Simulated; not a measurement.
# Cs2NaCrF6, PBE +U: a self-consistent calculation at fixed positions

Program: an electronic-structure code (development build), plane waves with its own PAW datasets. The cell is a slab in vacuum. It was generated, and needn't be a real material.

## Input

Lengths are in Å, energies in eV and positions fractional. Keys for the starting density, mixing and convergence are left out.

```yaml
crystal:
  lattice:
    - [6.020453, 0.0, 0.0]
    - [3.108005, 5.203267, 0.0]
    - [0.0, 0.0, 13.916705]
  atoms:
    - { symbol: Cs, position: [0.535194, 0.520766, 0.306787] }
    - { symbol: Cs, position: [0.847167, 0.862637, 0.12104] }
    - { symbol: Na, position: [0.510436, 0.523316, 0.047675] }
    - { symbol: Cr, position: [0.162875, 0.184024, 0.212746] }
    - { symbol: F, position: [0.027569, 0.528495, 0.294793] }
    - { symbol: F, position: [0.509972, 0.029579, 0.304862] }
    - { symbol: F, position: [0.36606, 0.899099, 0.136197] }
    - { symbol: F, position: [0.896679, 0.344474, 0.134331] }
    - { symbol: F, position: [0.359321, 0.322353, 0.129185] }
    - { symbol: F, position: [0.080734, 0.038281, 0.300983] }
kpoints:
  mp_grid: { grid: [4, 4, 1], shift: [0.5, 0.0, 0.0] }
magnetization:
  spin_polarized: true
  magnetic_field: -154.43
scf:
  occupations: { method: gaussian, width: 0.0175 }
hamiltonian:
  pseudopotentials: { kind: paw }
  xc: pbe
  hubbard:
    projectors: all-electron-ortho-atomic
    sites: [{ species: Cr, l: d, u_eff: 5.16 }]
basis:
  ecutwfc: 420
```

## Result

- Free energy: -21061.1353 eV per cell, -2106.1135 eV per atom (its zero depends on the PAW datasets)
- Energy extrapolated to zero smearing: -21061.1353 eV per cell
- Valence electrons: 83
- k-points at the start of the run: 8
- Spin: collinear
- Total spin moment of the cell: about -3.0 μB

Electrons near each atom are the smooth valence density's integral over a sphere (radii in Å: Cs 1.40, Na 1.40, Cr 1.40, F 0.96). The spheres may overlap, only waves up to 11 Å⁻¹ are summed, and the values aren't ionic charges. The spin moments are the program's own, from other spheres that don't overlap.

| Atom | Electrons | Spin moment, μB |
|---|---|---|
| Cs 1 | 6.71 | 0.00 |
| Cs 2 | 6.70 | 0.00 |
| Na 3 | 8.27 | 0.00 |
| Cr 4 | 14.51 | -2.21 |
| F 5 | 6.66 | 0.02 |
| F 6 | 6.65 | 0.02 |
| F 7 | 6.76 | -0.01 |
| F 8 | 6.80 | -0.02 |
| F 9 | 6.71 | 0.00 |
| F 10 | 6.78 | -0.03 |

Eigenvalues of the Hubbard occupation matrices (spin up; spin down):

- Cr 4 3d: 0.07 0.09 0.09 0.18 0.20; 0.25 0.26 0.97 0.98 0.98

Long-wave Fourier components of the smooth valence density, as its integral over the cell times exp(-iG·r), in electrons:

| h k l | d, Å | Re | Im |
|---|---|---|---|
| 0 0 1 | 13.917 | 21.9 | -65.3 |
| 0 0 2 | 6.958 | -28.2 | -21.0 |
| 1 1 0 | 5.253 | -5.98 | -15.0 |
| 0 1 0 | 5.203 | 0.18 | -13.4 |
| 1 0 0 | 5.169 | -1.73 | -13.2 |
| 1 1 1 | 4.915 | -10.5 | 6.39 |
| 1 1 -1 | 4.915 | 16.6 | -12.9 |
| 0 1 1 | 4.874 | -17.9 | -7.53 |
| 0 1 -1 | 4.874 | 8.18 | 1.42 |
| 1 0 1 | 4.845 | -18.3 | -5.31 |
| 1 0 -1 | 4.845 | 7.79 | 1.73 |
| 0 0 3 | 4.639 | -1.10 | 0.70 |
| 1 1 2 | 4.193 | 8.72 | 11.3 |
| 1 1 -2 | 4.193 | 19.3 | 8.48 |

This state isn't known to be the ground state.
